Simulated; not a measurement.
# Br2Zr4, BLYP: a self-consistent calculation at fixed positions

Program: an electronic-structure code (development build), plane waves with its own PAW datasets. The cell is a known structure type with other elements put in, at an estimated volume. It was generated, and needn't be a real material.

## Input

Lengths are in Å, energies in eV and positions fractional. Keys for the starting density, mixing and convergence are left out.

```yaml
crystal:
  lattice:
    - [-3.621281, 3.621281, 3.124581]
    - [3.621281, -3.621281, 3.124581]
    - [3.621281, 3.621281, -3.124581]
  atoms:
    - { symbol: Br, position: [0.25, 0.25, 0.0] }
    - { symbol: Br, position: [0.75, 0.75, 0.0] }
    - { symbol: Zr, position: [0.6667, 0.1667, 0.8334] }
    - { symbol: Zr, position: [0.1667, 0.3333, 0.5] }
    - { symbol: Zr, position: [0.3333, 0.8333, 0.1666] }
    - { symbol: Zr, position: [0.8333, 0.6667, 0.5] }
kpoints:
  mp_grid: { grid: [4, 4, 4], shift: [0.0, 0.0, 0.0] }
magnetization:
  spin_polarized: false
scf:
  occupations: { method: cold, width: 0.175 }
  lower_state_search: "off"
hamiltonian:
  pseudopotentials: { kind: paw }
  xc: blyp
basis:
  ecutwfc: 420
```

## Result

- Free energy: -22374.5102 eV per cell, -3729.0850 eV per atom (its zero depends on the PAW datasets)
- Energy extrapolated to zero smearing: -22374.5039 eV per cell
- Valence electrons: 62
- k-points at the start of the run: 13
- Spin: not polarised

Electrons near each atom are the smooth valence density's integral over a sphere (radii in Å: Br 1.40, Zr 1.40). The spheres may overlap, only waves up to 11 Å⁻¹ are summed, and the values aren't ionic charges.

| Atom | Electrons |
|---|---|
| Br 1 | 6.16 |
| Br 2 | 6.16 |
| Zr 3 | 9.78 |
| Zr 4 | 9.78 |
| Zr 5 | 9.78 |
| Zr 6 | 9.78 |

Long-wave Fourier components of the smooth valence density, as its integral over the cell times exp(-iG·r), in electrons:

| h k l | d, Å | Re | Im |
|---|---|---|---|
| 0 0 1 | 5.121 | 0.83 | 0.00 |
| 1 -1 0 | 5.121 | 0.83 | 0.00 |
| 1 -1 1 | 3.621 | -6.75 | 0.00 |
| 1 -1 -1 | 3.621 | -6.75 | 0.00 |
| 1 1 -1 | 3.125 | 18.3 | 0.00 |
| 0 1 1 | 2.876 | 16.5 | 0.00 |
| 0 1 -2 | 2.876 | -16.5 | 0.00 |
| 1 0 1 | 2.876 | -16.5 | 0.00 |
| 1 0 -2 | 2.876 | 16.5 | 0.00 |
| 1 -2 0 | 2.876 | -16.5 | 0.00 |
| 1 -2 1 | 2.876 | 16.5 | 0.00 |
| 2 -1 0 | 2.876 | 16.5 | 0.00 |
| 2 -1 -1 | 2.876 | -16.5 | 0.00 |
| 0 2 -1 | 2.667 | -9.49 | 0.00 |

This state isn't known to be the ground state.
